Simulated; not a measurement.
# Cu3NbS4, r2SCAN: a self-consistent calculation at fixed positions

Program: an electronic-structure code (development build), plane waves with its own PAW datasets. The cell is strained, with displaced atoms. It was generated, and needn't be a real material.

## Input

Lengths are in Å, energies in eV and positions fractional. Keys for the starting density, mixing and convergence are left out.

```yaml
crystal:
  lattice:
    - [5.675901, 0.072557, 0.051113]
    - [0.072557, 5.443738, -0.174664]
    - [0.051113, -0.174664, 5.358208]
  atoms:
    - { symbol: Cu, position: [0.499244, 0.964675, 0.007944] }
    - { symbol: Cu, position: [0.98915, 0.517404, 0.990685] }
    - { symbol: Cu, position: [0.021547, 0.980296, 0.52276] }
    - { symbol: Nb, position: [0.982968, 0.022404, 0.013297] }
    - { symbol: S, position: [0.229971, 0.260647, 0.227604] }
    - { symbol: S, position: [0.254206, 0.748907, 0.754971] }
    - { symbol: S, position: [0.750574, 0.766136, 0.267005] }
    - { symbol: S, position: [0.750266, 0.250907, 0.745232] }
kpoints:
  mp_grid: { grid: [3, 4, 4], shift: [0.0, 0.5, 0.0] }
magnetization:
  spin_polarized: true
scf:
  occupations: { method: fermi_dirac }
hamiltonian:
  pseudopotentials: { kind: paw }
  xc: r2scan
basis:
  ecutwfc: 500
```

## Result

- Free energy: -28085.7310 eV per cell, -3510.7164 eV per atom (its zero depends on the PAW datasets)
- Energy extrapolated to zero smearing: -28085.7309 eV per cell
- Valence electrons: 94
- k-points at the start of the run: 24
- Spin: collinear, with every site's spin moment under 0.01 μB

Electrons near each atom are the smooth valence density's integral over a sphere (radii in Å: Cu 1.40, Nb 1.40, S 1.32). The spheres may overlap, only waves up to 11 Å⁻¹ are summed, and the values aren't ionic charges.

| Atom | Electrons |
|---|---|
| Cu 1 | 18.65 |
| Cu 2 | 18.76 |
| Cu 3 | 18.76 |
| Nb 4 | 11.67 |
| S 5 | 5.50 |
| S 6 | 5.44 |
| S 7 | 5.43 |
| S 8 | 5.39 |

Long-wave Fourier components of the smooth valence density, as the integral over the cell of the density times exp(-iG·r), in electrons:

| h k l | d, Å | Re | Im |
|---|---|---|---|
| 1 0 0 | 5.674 | 28.1 | -0.08 |
| 0 1 0 | 5.434 | 27.1 | 6.37 |
| 0 0 1 | 5.349 | 27.7 | 1.85 |
| 1 1 0 | 3.978 | -7.02 | -3.38 |
| 0 1 -1 | 3.942 | -7.38 | 1.74 |
| 1 0 1 | 3.931 | -6.87 | 5.68 |
| 1 -1 0 | 3.872 | -7.74 | -0.22 |
| 1 0 -1 | 3.854 | -7.61 | 0.19 |
| 0 1 1 | 3.694 | -8.03 | 1.19 |
| 1 1 -1 | 3.245 | -37.4 | -16.1 |
| 1 -1 1 | 3.230 | -34.9 | -4.06 |
| 1 1 1 | 3.142 | -37.0 | 9.71 |
| 1 -1 -1 | 3.051 | -37.7 | 15.3 |
| 2 0 0 | 2.837 | 38.9 | -0.84 |

This state isn't known to be the ground state.
